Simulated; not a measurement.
# Al4As4NClSr2, a composed functional: a self-consistent calculation at fixed positions

Program: an electronic-structure code (development build), plane waves with its own PAW datasets. The cell is a stack of two films. It was generated, and needn't be a real material.

## Input

Lengths are in Å, energies in eV and positions fractional. Keys for the starting density, mixing and convergence are left out.

```yaml
crystal:
  lattice:
    - [3.965821, 0.099729, -0.036013]
    - [2.069276, 3.445333, -0.019477]
    - [-0.191965, -0.009051, 20.92725]
  atoms:
    - { symbol: Al, position: [0.69798, 0.440133, 0.055621] }
    - { symbol: Al, position: [0.041453, 0.740443, 0.213156] }
    - { symbol: Al, position: [0.398273, 0.072128, 0.372274] }
    - { symbol: Al, position: [0.745527, 0.393152, 0.529814] }
    - { symbol: As, position: [0.06447, 0.770036, 0.102144] }
    - { symbol: As, position: [0.397715, 0.075151, 0.260081] }
    - { symbol: As, position: [0.663809, 0.501003, 0.416251] }
    - { symbol: As, position: [0.036805, 0.778775, 0.577307] }
    - { symbol: "N", position: [0.003336, 0.97931, 0.760722] }
    - { symbol: Cl, position: [0.322096, 0.291904, 0.918168] }
    - { symbol: Sr, position: [0.667314, 0.611601, 0.826671] }
    - { symbol: Sr, position: [0.3737, 0.271438, 0.694222] }
kpoints:
  mp_grid: { grid: [5, 5, 1], shift: [0.0, 0.5, 0.5] }
magnetization:
  spin_polarized: false
scf:
  occupations: { method: fermi_dirac, width: 0.0854 }
  lower_state_search: "off"
hamiltonian:
  pseudopotentials: { kind: paw }
  xc: { exchange: { slater: 0.5, pbe: 0.5 }, correlation: pbe }
basis:
  ecutwfc: 420
```

## Result

- Free energy: -29640.0254 eV per cell, -2470.0021 eV per atom (its zero depends on the PAW datasets)
- Energy extrapolated to zero smearing: -29639.9600 eV per cell
- Valence electrons: 104
- k-points at the start of the run: 13
- Spin: not polarised

Electrons near each atom are the smooth valence density's integral over a sphere (radii in Å: Al 1.40, As 1.40, N 1.02, Cl 1.28, Sr 1.40). The spheres may overlap, only waves up to 11 Å⁻¹ are summed, and the values aren't ionic charges.

| Atom | Electrons |
|---|---|
| Al 1 | 1.96 |
| Al 2 | 2.25 |
| Al 3 | 2.38 |
| Al 4 | 2.21 |
| As 5 | 14.31 |
| As 6 | 14.31 |
| As 7 | 14.35 |
| As 8 | 14.23 |
| N 9 | 4.59 |
| Cl 10 | 6.16 |
| Sr 11 | 8.12 |
| Sr 12 | 8.12 |

Long-wave Fourier components of the smooth valence density, as its integral over the cell times exp(-iG·r), in electrons:

| h k l | d, Å | Re | Im |
|---|---|---|---|
| 0 0 1 | 20.925 | -8.99 | -3.33 |
| 0 0 2 | 10.462 | -6.70 | -4.57 |
| 0 0 3 | 6.975 | -6.07 | -3.64 |
| 0 0 4 | 5.231 | -8.29 | -8.67 |
| 0 0 5 | 4.185 | 0.04 | -7.42 |
| 1 1 0 | 3.499 | 1.56 | 9.99 |
| 0 0 6 | 3.487 | -40.7 | 4.15 |
| 1 1 -1 | 3.460 | 1.29 | 0.35 |
| 1 1 1 | 3.442 | -11.2 | 11.2 |
| 0 1 0 | 3.392 | -0.42 | 11.1 |
| 0 1 -1 | 3.349 | 5.05 | 5.25 |
| 0 1 1 | 3.348 | 5.72 | -5.30 |
| 1 0 0 | 3.348 | 1.96 | -6.18 |
| 1 1 -2 | 3.334 | -14.4 | 12.1 |

This state isn't known to be the ground state.
